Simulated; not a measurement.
# Pt6Lu2, PBE with spin-orbit coupling: a self-consistent calculation at fixed positions

Program: an electronic-structure code (development build), plane waves with its own PAW datasets. The cell is strained, with displaced atoms. It was generated, and needn't be a real material.

## Input

Lengths are in Å, energies in eV and positions fractional. Keys for the starting density, mixing and convergence are left out.

```yaml
crystal:
  lattice:
    - [4.095952, -0.003147, -4.243288]
    - [-0.010924, 3.966504, -0.007776]
    - [3.798977, -0.0187, 3.946313]
  atoms:
    - { symbol: Pt, position: [0.259417, 0.48676, 0.747964] }
    - { symbol: Pt, position: [0.746402, 0.480048, 0.268125] }
    - { symbol: Pt, position: [0.996676, 0.011012, 0.502569] }
    - { symbol: Pt, position: [0.484331, 0.985798, 0.000273] }
    - { symbol: Pt, position: [0.266553, 0.502388, 0.25807] }
    - { symbol: Pt, position: [0.751006, 0.514995, 0.731219] }
    - { symbol: Lu, position: [0.00181, 0.97961, 0.002537] }
    - { symbol: Lu, position: [0.497819, 0.009388, 0.489892] }
kpoints:
  mp_grid: { grid: [3, 5, 4], shift: [0.5, 0.0, 0.5] }
magnetization:
  noncollinear: true
  spin_orbit: true
scf:
  occupations: { method: fermi_dirac }
hamiltonian:
  pseudopotentials: { kind: paw_fr }
  xc: pbe
basis:
  ecutwfc: 420
```

## Result

- Free energy: -104851.7477 eV per cell, -13106.4685 eV per atom (its zero depends on the PAW datasets)
- Energy extrapolated to zero smearing: -104851.6588 eV per cell
- Valence electrons: 158
- k-points at the start of the run: 30
- Spin: spinor wavefunctions, with every site's spin moment under 0.01 μB

Electrons near each atom are the smooth valence density's integral over a sphere (radii in Å: Pt 1.40, Lu 1.40). The spheres may overlap, only waves up to 11 Å⁻¹ are summed, and the values aren't ionic charges.

| Atom | Electrons |
|---|---|
| Pt 1 | 17.14 |
| Pt 2 | 17.18 |
| Pt 3 | 17.15 |
| Pt 4 | 17.13 |
| Pt 5 | 17.19 |
| Pt 6 | 17.16 |
| Lu 7 | 23.23 |
| Lu 8 | 23.42 |

Long-wave Fourier components of the smooth valence density, as its integral over the cell times exp(-iG·r), in electrons:

| h k l | d, Å | Re | Im |
|---|---|---|---|
| 1 0 0 | 5.894 | -2.76 | -1.66 |
| 0 0 1 | 5.474 | -4.49 | -1.51 |
| 1 0 -1 | 4.086 | 13.0 | -6.04 |
| 0 1 0 | 3.966 | 12.8 | 0.31 |
| 1 0 1 | 3.939 | 13.1 | -1.61 |
| 1 -1 0 | 3.293 | 2.34 | -2.97 |
| 1 1 0 | 3.289 | 1.73 | 0.27 |
| 0 1 -1 | 3.222 | 4.67 | 6.48 |
| 0 1 1 | 3.202 | 1.85 | 3.92 |
| 2 0 0 | 2.947 | 12.9 | 5.72 |
| 1 1 -1 | 2.852 | 12.6 | 4.51 |
| 1 -1 -1 | 2.840 | 12.5 | -3.91 |
| 1 -1 1 | 2.803 | 12.4 | 3.03 |
| 1 1 1 | 2.787 | 12.7 | -1.52 |

This state isn't known to be the ground state.
